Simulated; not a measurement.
# Pd7Re, PBEsol: a self-consistent calculation at fixed positions

Program: an electronic-structure code (development build), plane waves with its own PAW datasets. The cell is a known structure type with other elements put in, at an estimated volume. It was generated, and needn't be a real material.

## Input

Lengths are in Å, energies in eV and positions fractional. Keys for the starting density, mixing and convergence are left out.

```yaml
crystal:
  lattice:
    - [0.0, 3.881609, 3.881609]
    - [3.881609, 0.0, 3.881609]
    - [3.881609, 3.881609, 0.0]
  atoms:
    - { symbol: Pd, position: [0.5, 0.5, 0.5] }
    - { symbol: Pd, position: [0.5, 0.0, 0.0] }
    - { symbol: Pd, position: [0.5, 0.0, 0.5] }
    - { symbol: Pd, position: [0.0, 0.5, 0.5] }
    - { symbol: Pd, position: [0.0, 0.5, 0.0] }
    - { symbol: Pd, position: [0.5, 0.5, 0.0] }
    - { symbol: Pd, position: [0.0, 0.0, 0.5] }
    - { symbol: Re, position: [0.0, 0.0, 0.0] }
kpoints:
  mp_grid: { grid: [4, 4, 4], shift: [0.0, 0.0, 0.0] }
magnetization:
  spin_polarized: false
scf:
  occupations: { method: methfessel_paxton, width: 0.0111 }
  lower_state_search: "off"
hamiltonian:
  pseudopotentials: { kind: paw }
  xc: pbesol
basis:
  ecutwfc: 420
```

## Result

- Free energy: -59083.1887 eV per cell, -7385.3986 eV per atom (its zero depends on the PAW datasets)
- Energy extrapolated to zero smearing: -59083.1887 eV per cell
- Valence electrons: 141
- k-points at the start of the run: 8
- Spin: not polarised

Electrons near each atom are the smooth valence density's integral over a sphere (radii in Å: Pd 1.40, Re 1.40). The spheres may overlap, only waves up to 11 Å⁻¹ are summed, and the values aren't ionic charges.

| Atom | Electrons |
|---|---|
| Pd 1 | 17.41 |
| Pd 2 | 17.45 |
| Pd 3 | 17.45 |
| Pd 4 | 17.45 |
| Pd 5 | 17.45 |
| Pd 6 | 17.45 |
| Pd 7 | 17.45 |
| Re 8 | 13.49 |

Long-wave Fourier components of the smooth valence density, as its integral over the cell times exp(-iG·r), in electrons:

| h k l | d, Å | Re | Im |
|---|---|---|---|
| 0 1 0 | 4.482 | -3.51 | 0.00 |
| 1 0 0 | 4.482 | -3.51 | 0.00 |
| 0 0 1 | 4.482 | -3.51 | 0.00 |
| 1 1 1 | 4.482 | -3.51 | 0.00 |
| 1 1 0 | 3.882 | -3.49 | 0.00 |
| 0 1 1 | 3.882 | -3.49 | 0.00 |
| 1 0 1 | 3.882 | -3.49 | 0.00 |
| 1 2 1 | 2.745 | -3.38 | 0.00 |
| 1 -1 0 | 2.745 | -3.38 | 0.00 |
| 2 1 1 | 2.745 | -3.38 | 0.00 |
| 0 1 -1 | 2.745 | -3.38 | 0.00 |
| 1 0 -1 | 2.745 | -3.38 | 0.00 |
| 1 1 2 | 2.745 | -3.38 | 0.00 |
| 1 2 0 | 2.341 | -3.20 | 0.00 |

This state isn't known to be the ground state.
